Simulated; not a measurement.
# Sm2In4Ir2, PBE +U: a self-consistent calculation at fixed positions

Program: an electronic-structure code (development build), plane waves with its own PAW datasets. The cell is a known structure type with other elements put in, then strained and with its atoms displaced. It was generated, and needn't be a real material.

## Input

Lengths are in Å, energies in eV and positions fractional. Keys for the starting density, mixing and convergence are left out.

```yaml
crystal:
  lattice:
    - [4.332474, -0.006377, 0.008248]
    - [2.173583, -5.024575, 0.015923]
    - [-0.014841, 0.018431, -7.862816]
  atoms:
    - { symbol: Sm, position: [0.023669, 0.864106, 0.747401], spin: 5.0 }
    - { symbol: Sm, position: [0.899469, 0.145651, 0.233707], spin: 5.0 }
    - { symbol: In, position: [0.399459, 0.285402, 0.955518], spin: 0.0 }
    - { symbol: In, position: [0.66096, 0.704837, 0.437474], spin: 0.0 }
    - { symbol: In, position: [0.667169, 0.68324, 0.044578], spin: 0.0 }
    - { symbol: In, position: [0.400616, 0.266216, 0.544867], spin: 0.0 }
    - { symbol: Ir, position: [0.817232, 0.419733, 0.737664], spin: 1.0 }
    - { symbol: Ir, position: [0.206626, 0.600141, 0.241216], spin: 1.0 }
kpoints:
  mp_grid: { grid: [5, 4, 3], shift: [0.0, 0.5, 0.0] }
magnetization:
  spin_polarized: true
scf:
  occupations: { method: fermi_dirac }
hamiltonian:
  pseudopotentials: { kind: paw }
  xc: pbe
  hubbard:
    projectors: all-electron-ortho-atomic
    sites:
      - { species: Ir, l: d, u_eff: 0.63 }
      - { species: Sm, l: f, u_eff: 5.37 }
basis:
  ecutwfc: 420
```

## Result

- Free energy: -62751.3223 eV per cell, -7843.9153 eV per atom (its zero depends on the PAW datasets)
- Energy extrapolated to zero smearing: -62751.2574 eV per cell
- Valence electrons: 118
- k-points at the start of the run: 30
- Spin: collinear
- Total spin moment of the cell: about 12.0 μB

Electrons near each atom are the smooth valence density's integral over a sphere (radii in Å: Sm 1.40, In 1.40, Ir 1.40). The spheres may overlap, only waves up to 11 Å⁻¹ are summed, and the values aren't ionic charges. The spin moments are the program's own, from other spheres that don't overlap.

| Atom | Electrons | Spin moment, μB |
|---|---|---|
| Sm 1 | 13.96 | 5.75 |
| Sm 2 | 14.00 | 5.73 |
| In 3 | 11.66 | 0.00 |
| In 4 | 11.68 | 0.00 |
| In 5 | 11.72 | 0.00 |
| In 6 | 11.63 | 0.00 |
| Ir 7 | 16.09 | -0.07 |
| Ir 8 | 16.16 | -0.07 |

Long-wave Fourier components of the smooth valence density, as its integral over the cell times exp(-iG·r), in electrons:

| h k l | d, Å | Re | Im |
|---|---|---|---|
| 0 0 1 | 7.863 | 1.33 | -1.19 |
| 0 1 0 | 5.021 | -18.3 | -0.02 |
| 0 1 -1 | 4.241 | -8.93 | -1.08 |
| 0 1 1 | 4.223 | 5.95 | 0.91 |
| 1 1 0 | 3.982 | 4.34 | 5.49 |
| 1 0 0 | 3.974 | 3.66 | 9.30 |
| 0 0 2 | 3.931 | -16.4 | -4.31 |
| 1 1 -1 | 3.560 | -2.03 | 4.43 |
| 1 0 -1 | 3.549 | 7.14 | -3.00 |
| 1 1 1 | 3.545 | 6.55 | -2.84 |
| 1 0 1 | 3.544 | -5.92 | 2.19 |
| 0 1 -2 | 3.103 | 2.54 | -3.25 |
| 0 1 2 | 3.088 | -3.41 | -1.89 |
| 1 1 -2 | 2.805 | -30.2 | 2.58 |

This state isn't known to be the ground state. An open f shell has many self-consistent states, and a run often ends in a higher one.
